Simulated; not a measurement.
# NbCrF6, PBE +U: a self-consistent calculation at fixed positions

Program: an electronic-structure code (development build), plane waves with its own PAW datasets. The cell is strained, with displaced atoms. It was generated, and needn't be a real material.

## Input

Lengths are in Å, energies in eV and positions fractional. Keys for the starting density, mixing and convergence are left out.

```yaml
crystal:
  lattice:
    - [0.00761, 5.667559, 0.068282]
    - [5.576625, 0.00761, 0.025098]
    - [2.77297, 2.785493, -4.293696]
  atoms:
    - { symbol: Nb, position: [0.993221, 0.98839, 0.004082] }
    - { symbol: Cr, position: [0.483799, 0.503459, 0.015348] }
    - { symbol: F, position: [0.241323, 0.237064, 0.00713] }
    - { symbol: F, position: [0.230312, 0.754464, 0.018161] }
    - { symbol: F, position: [0.776162, 0.774159, 0.980482] }
    - { symbol: F, position: [0.752957, 0.233952, 9.4e-05] }
    - { symbol: F, position: [0.214073, 0.216149, 0.57336] }
    - { symbol: F, position: [0.794869, 0.773462, 0.435323] }
kpoints:
  mp_grid: { grid: [4, 4, 4], shift: [0.5, 0.0, 0.5] }
magnetization:
  spin_polarized: true
scf:
  occupations: { method: gaussian, width: 0.2828 }
hamiltonian:
  pseudopotentials: { kind: paw }
  xc: pbe
  hubbard:
    projectors: all-electron-ortho-atomic
    sites:
      - { species: Cr, l: d, u_eff: 2.81 }
      - { species: F, l: p, u_eff: 0.0 }
    v: [{ species: [Cr, F], l: [d, p], v: 1.51, r_cut: 2.404 }]
basis:
  ecutwfc: 420
```

## Result

- Free energy: -12783.8318 eV per cell, -1597.9790 eV per atom (its zero depends on the PAW datasets)
- Energy extrapolated to zero smearing: -12783.7447 eV per cell
- Valence electrons: 69
- k-points at the start of the run: 32
- Spin: collinear
- Total spin moment of the cell: about 3.5 μB

Electrons near each atom are the smooth valence density's integral over a sphere (radii in Å: Nb 1.40, Cr 1.40, F 0.96). The spheres may overlap, only waves up to 11 Å⁻¹ are summed, and the values aren't ionic charges. The spin moments are the program's own, from other spheres that don't overlap.

| Atom | Electrons | Spin moment, μB |
|---|---|---|
| Nb 1 | 12.72 | -0.28 |
| Cr 2 | 13.04 | 3.23 |
| F 3 | 6.76 | -0.01 |
| F 4 | 6.81 | -0.01 |
| F 5 | 6.83 | -0.02 |
| F 6 | 6.76 | -0.01 |
| F 7 | 6.76 | 0.01 |
| F 8 | 6.76 | 0.01 |

Long-wave Fourier components of the smooth valence density, as its integral over the cell times exp(-iG·r), in electrons:

| h k l | d, Å | Re | Im |
|---|---|---|---|
| 1 0 0 | 4.798 | 3.51 | -0.92 |
| 0 1 0 | 4.710 | 2.47 | 0.90 |
| 1 0 1 | 4.693 | 0.67 | -0.07 |
| 0 1 1 | 4.673 | 3.12 | 1.68 |
| 0 0 1 | 4.339 | 33.6 | -1.21 |
| 1 1 1 | 3.980 | 31.5 | 1.31 |
| 1 -1 0 | 3.970 | 31.4 | -0.11 |
| 1 1 0 | 2.967 | 6.20 | 3.40 |
| 1 -1 -1 | 2.944 | 6.25 | 0.91 |
| 1 -1 1 | 2.914 | 5.59 | 1.43 |
| 1 1 2 | 2.900 | 5.74 | -0.27 |
| 2 0 1 | 2.833 | 4.78 | 0.73 |
| 0 2 1 | 2.788 | 4.76 | 0.05 |
| 1 0 -1 | 2.602 | -5.86 | -1.32 |

This state isn't known to be the ground state.
